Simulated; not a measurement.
# Rb2SiF6, r2SCAN: a self-consistent calculation at fixed positions

Program: an electronic-structure code (development build), plane waves with its own PAW datasets. The cell is a known structure type with other elements put in, at an estimated volume. It was generated, and needn't be a real material.

## Input

Lengths are in Å, energies in eV and positions fractional. Keys for the starting density, mixing and convergence are left out.

```yaml
crystal:
  lattice:
    - [0.0, 4.176867, 4.176867]
    - [4.176867, 0.0, 4.176867]
    - [4.176867, 4.176867, 0.0]
  atoms:
    - { symbol: Rb, position: [0.25, 0.25, 0.25] }
    - { symbol: Rb, position: [0.75, 0.75, 0.75] }
    - { symbol: Si, position: [0.0, 0.0, 0.0] }
    - { symbol: F, position: [0.794, 0.206, 0.206] }
    - { symbol: F, position: [0.206, 0.794, 0.206] }
    - { symbol: F, position: [0.206, 0.794, 0.794] }
    - { symbol: F, position: [0.794, 0.206, 0.794] }
    - { symbol: F, position: [0.206, 0.206, 0.794] }
    - { symbol: F, position: [0.794, 0.794, 0.206] }
kpoints:
  mp_grid: { grid: [4, 4, 4], shift: [0.0, 0.0, 0.0] }
magnetization:
  spin_polarized: false
scf:
  occupations: { method: fermi_dirac }
  lower_state_search: "off"
hamiltonian:
  pseudopotentials: { kind: paw }
  xc: r2scan
basis:
  ecutwfc: 500
```

## Result

- Free energy: -12066.9263 eV per cell, -1340.7696 eV per atom (its zero depends on the PAW datasets)
- Energy extrapolated to zero smearing: -12066.9263 eV per cell
- Valence electrons: 64
- k-points at the start of the run: 8
- Spin: not polarised

Electrons near each atom are the smooth valence density's integral over a sphere (radii in Å: Rb 1.40, Si 1.40, F 0.96). The spheres may overlap, only waves up to 11 Å⁻¹ are summed, and the values aren't ionic charges.

| Atom | Electrons |
|---|---|
| Rb 1 | 7.46 |
| Rb 2 | 7.46 |
| Si 3 | 7.31 |
| F 4 | 6.81 |
| F 5 | 6.81 |
| F 6 | 6.81 |
| F 7 | 6.81 |
| F 8 | 6.81 |
| F 9 | 6.81 |

Long-wave Fourier components of the smooth valence density, as its integral over the cell times exp(-iG·r), in electrons:

| h k l | d, Å | Re | Im |
|---|---|---|---|
| 0 0 1 | 4.823 | 12.6 | 0.00 |
| 0 1 0 | 4.823 | 12.6 | 0.00 |
| 1 0 0 | 4.823 | 12.6 | 0.00 |
| 1 1 1 | 4.823 | 12.6 | 0.00 |
| 0 1 1 | 4.177 | 4.51 | 0.00 |
| 1 0 1 | 4.177 | 4.51 | 0.00 |
| 1 1 0 | 4.177 | 4.51 | 0.00 |
| 0 1 -1 | 2.954 | 1.29 | 0.00 |
| 1 0 -1 | 2.954 | 1.29 | 0.00 |
| 1 1 2 | 2.954 | 1.29 | 0.00 |
| 1 2 1 | 2.954 | 1.29 | 0.00 |
| 1 -1 0 | 2.954 | 1.29 | 0.00 |
| 2 1 1 | 2.954 | 1.29 | 0.00 |
| 1 1 -1 | 2.519 | -1.49 | 0.00 |

This state isn't known to be the ground state.
